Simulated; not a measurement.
# F11NaZr2Ag, r2SCAN: a self-consistent calculation at fixed positions

Program: an electronic-structure code (development build), plane waves with its own PAW datasets. The cell matches entry 1509316 of the Crystallography Open Database, at 1.024 times its volume per atom.

## Input

Lengths are in Å, energies in eV and positions fractional. Keys for the starting density, mixing and convergence are left out.

```yaml
crystal:
  lattice:
    - [7.872034, 0.0, 0.0]
    - [-0.662424, 5.707703, 0.0]
    - [-2.162324, -1.899197, 5.126489]
  atoms:
    - { symbol: F, position: [0.3462, 0.7313, 0.6012] }
    - { symbol: F, position: [0.6538, 0.2687, 0.3988] }
    - { symbol: F, position: [0.0108, 0.3366, 0.3448] }
    - { symbol: F, position: [0.9892, 0.6634, 0.6552] }
    - { symbol: Na, position: [0.0, 0.0, 0.0] }
    - { symbol: F, position: [0.5, 0.5, 0.0] }
    - { symbol: F, position: [0.3136, 0.222, 0.519] }
    - { symbol: F, position: [0.6864, 0.778, 0.481] }
    - { symbol: Zr, position: [0.2311, 0.5042, 0.7359] }
    - { symbol: Zr, position: [0.7689, 0.4958, 0.2641] }
    - { symbol: F, position: [0.1106, 0.2627, 0.8416] }
    - { symbol: F, position: [0.8894, 0.7373, 0.1584] }
    - { symbol: F, position: [0.7144, 0.204, 0.9431] }
    - { symbol: F, position: [0.2856, 0.796, 0.0569] }
    - { symbol: Ag, position: [0.5, 0.0, 0.5] }
kpoints:
  mp_grid: { grid: [3, 4, 4], shift: [0.5, 0.5, 0.5] }
magnetization:
  spin_polarized: false
scf:
  occupations: { method: gaussian, width: 0.0448 }
  lower_state_search: "off"
hamiltonian:
  pseudopotentials: { kind: paw }
  xc: r2scan
basis:
  ecutwfc: 500
```

## Result

- Free energy: -26408.0929 eV per cell, -1760.5395 eV per atom (its zero depends on the PAW datasets)
- Energy extrapolated to zero smearing: -26408.0853 eV per cell
- Valence electrons: 129
- k-points at the start of the run: 24
- Spin: not polarised

Electrons near each atom are the smooth valence density's integral over a sphere (radii in Å: F 0.96, Na 1.40, Zr 1.40, Ag 1.40). The spheres may overlap, only waves up to 11 Å⁻¹ are summed, and the values aren't ionic charges.

| Atom | Electrons |
|---|---|
| F 1 | 6.76 |
| F 2 | 6.76 |
| F 3 | 6.79 |
| F 4 | 6.79 |
| Na 5 | 8.30 |
| F 6 | 6.79 |
| F 7 | 6.75 |
| F 8 | 6.75 |
| Zr 9 | 10.33 |
| Zr 10 | 10.33 |
| F 11 | 6.77 |
| F 12 | 6.77 |
| F 13 | 6.76 |
| F 14 | 6.76 |
| Ag 15 | 17.87 |

Long-wave Fourier components of the smooth valence density, as the integral over the cell of the density times exp(-iG·r), in electrons:

| h k l | d, Å | Re | Im |
|---|---|---|---|
| 1 0 0 | 7.099 | -5.44 | 0.00 |
| 1 0 -1 | 5.356 | -3.41 | 0.00 |
| 0 1 0 | 5.352 | -3.53 | 0.00 |
| 0 0 1 | 5.127 | -14.6 | 0.00 |
| 1 -1 0 | 4.884 | -14.3 | 0.00 |
| 0 1 -1 | 4.582 | -6.76 | 0.00 |
| 1 1 -1 | 4.178 | 56.4 | 0.00 |
| 1 1 0 | 3.847 | -8.35 | 0.00 |
| 2 0 -1 | 3.744 | -9.83 | 0.00 |
| 1 -1 1 | 3.588 | 3.05 | 0.00 |
| 2 0 0 | 3.550 | 4.45 | 0.00 |
| 1 0 1 | 3.515 | 42.6 | 0.00 |
| 1 -1 -1 | 3.487 | 36.4 | 0.00 |
| 2 -1 0 | 3.359 | 37.2 | 0.00 |

This state isn't known to be the ground state.
